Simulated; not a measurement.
# Cr2Ru2Se4O2, PBE: a self-consistent calculation at fixed positions

Program: an electronic-structure code (development build), plane waves with its own PAW datasets. The cell is a known structure type with other elements put in, then strained and with its atoms displaced. It was generated, and needn't be a real material.

## Input

Lengths are in Å, energies in eV and positions fractional. Keys for the starting density, mixing and convergence are left out.

```yaml
crystal:
  lattice:
    - [0.035205, 0.033499, 3.510564]
    - [0.12058, -7.483988, -0.071836]
    - [5.479966, -0.063917, 1.810033]
  atoms:
    - { symbol: Cr, position: [0.464337, 0.473546, 0.997508] }
    - { symbol: Cr, position: [0.005126, 0.00955, 0.996891] }
    - { symbol: Ru, position: [0.221977, 0.790227, 0.464483] }
    - { symbol: Ru, position: [0.732917, 0.208916, 0.534117] }
    - { symbol: Se, position: [0.520901, 0.807359, 0.907766] }
    - { symbol: Se, position: [0.459251, 0.20148, 0.096896] }
    - { symbol: O, position: [0.83748, 0.953408, 0.338984] }
    - { symbol: O, position: [0.161711, 0.067393, 0.684419] }
    - { symbol: Se, position: [0.8832, 0.536074, 0.258304] }
    - { symbol: Se, position: [0.17195, 0.473301, 0.724804] }
kpoints:
  mp_grid: { grid: [5, 3, 4], shift: [0.5, 0.5, 0.0] }
magnetization:
  spin_polarized: false
scf:
  occupations: { method: fermi_dirac }
  lower_state_search: "off"
hamiltonian:
  pseudopotentials: { kind: paw }
  xc: pbe
basis:
  ecutwfc: 420
```

## Result

- Free energy: -41517.5294 eV per cell, -4151.7529 eV per atom (its zero depends on the PAW datasets)
- Energy extrapolated to zero smearing: -41517.3090 eV per cell
- Valence electrons: 136
- k-points at the start of the run: 31
- Spin: not polarised

Electrons near each atom are the smooth valence density's integral over a sphere (radii in Å: Cr 1.40, Ru 1.40, Se 1.40, O 0.95). The spheres may overlap, only waves up to 11 Å⁻¹ are summed, and the values aren't ionic charges.

| Atom | Electrons |
|---|---|
| Cr 1 | 14.56 |
| Cr 2 | 14.66 |
| Ru 3 | 14.79 |
| Ru 4 | 14.83 |
| Se 5 | 15.20 |
| Se 6 | 15.51 |
| O 7 | 5.62 |
| O 8 | 5.67 |
| Se 9 | 15.27 |
| Se 10 | 15.30 |

Long-wave Fourier components of the smooth valence density, as its integral over the cell times exp(-iG·r), in electrons:

| h k l | d, Å | Re | Im |
|---|---|---|---|
| 0 1 0 | 7.480 | -1.28 | -3.00 |
| 0 0 1 | 5.460 | 13.2 | 0.18 |
| 0 1 1 | 4.477 | -1.08 | -1.92 |
| 0 1 -1 | 4.346 | -0.42 | -2.76 |
| 0 2 0 | 3.740 | 11.4 | 0.93 |
| 1 0 1 | 3.361 | -5.12 | -6.72 |
| 1 0 0 | 3.321 | -2.83 | -6.35 |
| 0 2 1 | 3.131 | 6.98 | 3.77 |
| 1 -1 1 | 3.077 | 4.51 | 4.26 |
| 1 -1 0 | 3.068 | -5.42 | -0.15 |
| 1 1 1 | 3.055 | -5.15 | 1.15 |
| 0 2 -1 | 3.042 | 24.2 | 1.75 |
| 1 1 0 | 3.005 | 11.3 | 8.38 |
| 0 0 2 | 2.730 | 16.8 | -0.89 |

This state isn't known to be the ground state.
